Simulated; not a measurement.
# HgTb, r2SCANh: a self-consistent calculation at fixed positions

Program: an electronic-structure code (development build), plane waves with its own PAW datasets. The cell matches entry 1537653 of the Crystallography Open Database, at 0.999 times its volume per atom.

## Input

Lengths are in Å, energies in eV and positions fractional. Keys for the starting density, mixing and convergence are left out.

```yaml
crystal:
  lattice:
    - [3.67620136, 0.0, 0.0]
    - [0.0, 3.67620136, 0.0]
    - [0.0, 0.0, 3.67620136]
  atoms:
    - { symbol: Hg, position: [0.0, 0.0, 0.0], spin: 0.0 }
    - { symbol: Tb, position: [0.5, 0.5, 0.5], spin: 6.0 }
kpoints:
  mp_grid: { grid: [3, 3, 3], shift: [0, 0, 0] }
magnetization:
  spin_polarized: true
scf:
  occupations: { method: fermi_dirac }
hamiltonian:
  pseudopotentials: { kind: paw }
  xc: r2scanh
basis:
  ecutwfc: 500
```

## Result

The hybrid ran on the mesh above. Its free energy and density were then corrected to a 5×5×5 mesh, by adding the change that an r2SCAN run showed between the two meshes.

- Free energy: -23783.7150 eV per cell, -11891.8575 eV per atom (its zero depends on the PAW datasets)
- Valence electrons: 39
- k-points at the start of the run: 4
- Spin: collinear
- Total spin moment of the cell: about 6.5 μB

Electrons near each atom are the smooth valence density's integral over a sphere (radii in Å: Hg 1.40, Tb 1.40). The spheres may overlap, only waves up to 11 Å⁻¹ are summed, and the values aren't ionic charges. The spin moments are the program's own, from other spheres that don't overlap.

| Atom | Electrons | Spin moment, μB |
|---|---|---|
| Hg 1 | 18.74 | 0.05 |
| Tb 2 | 16.64 | 6.15 |

Long-wave Fourier components of the smooth valence density, as its integral over the cell times exp(-iG·r), in electrons:

| h k l | d, Å | Re | Im |
|---|---|---|---|
| 0 0 1 | 3.676 | 1.38 | 0.00 |
| 0 1 0 | 3.676 | 1.38 | 0.00 |
| 1 0 0 | 3.676 | 1.38 | 0.00 |
| 0 1 1 | 2.599 | 21.0 | 0.00 |
| 0 1 -1 | 2.599 | 21.0 | 0.00 |
| 1 0 1 | 2.599 | 21.0 | 0.00 |
| 1 0 -1 | 2.599 | 21.0 | 0.00 |
| 1 1 0 | 2.599 | 21.0 | 0.00 |
| 1 -1 0 | 2.599 | 21.0 | 0.00 |
| 1 1 1 | 2.123 | 0.10 | 0.00 |
| 1 1 -1 | 2.123 | 0.10 | 0.00 |
| 1 -1 1 | 2.123 | 0.10 | 0.00 |
| 1 -1 -1 | 2.123 | 0.10 | 0.00 |
| 0 0 2 | 1.838 | 13.4 | 0.00 |

This state isn't known to be the ground state. A hybrid can settle in a wrong state on a partly filled d or f shell, so these values are doubtful.
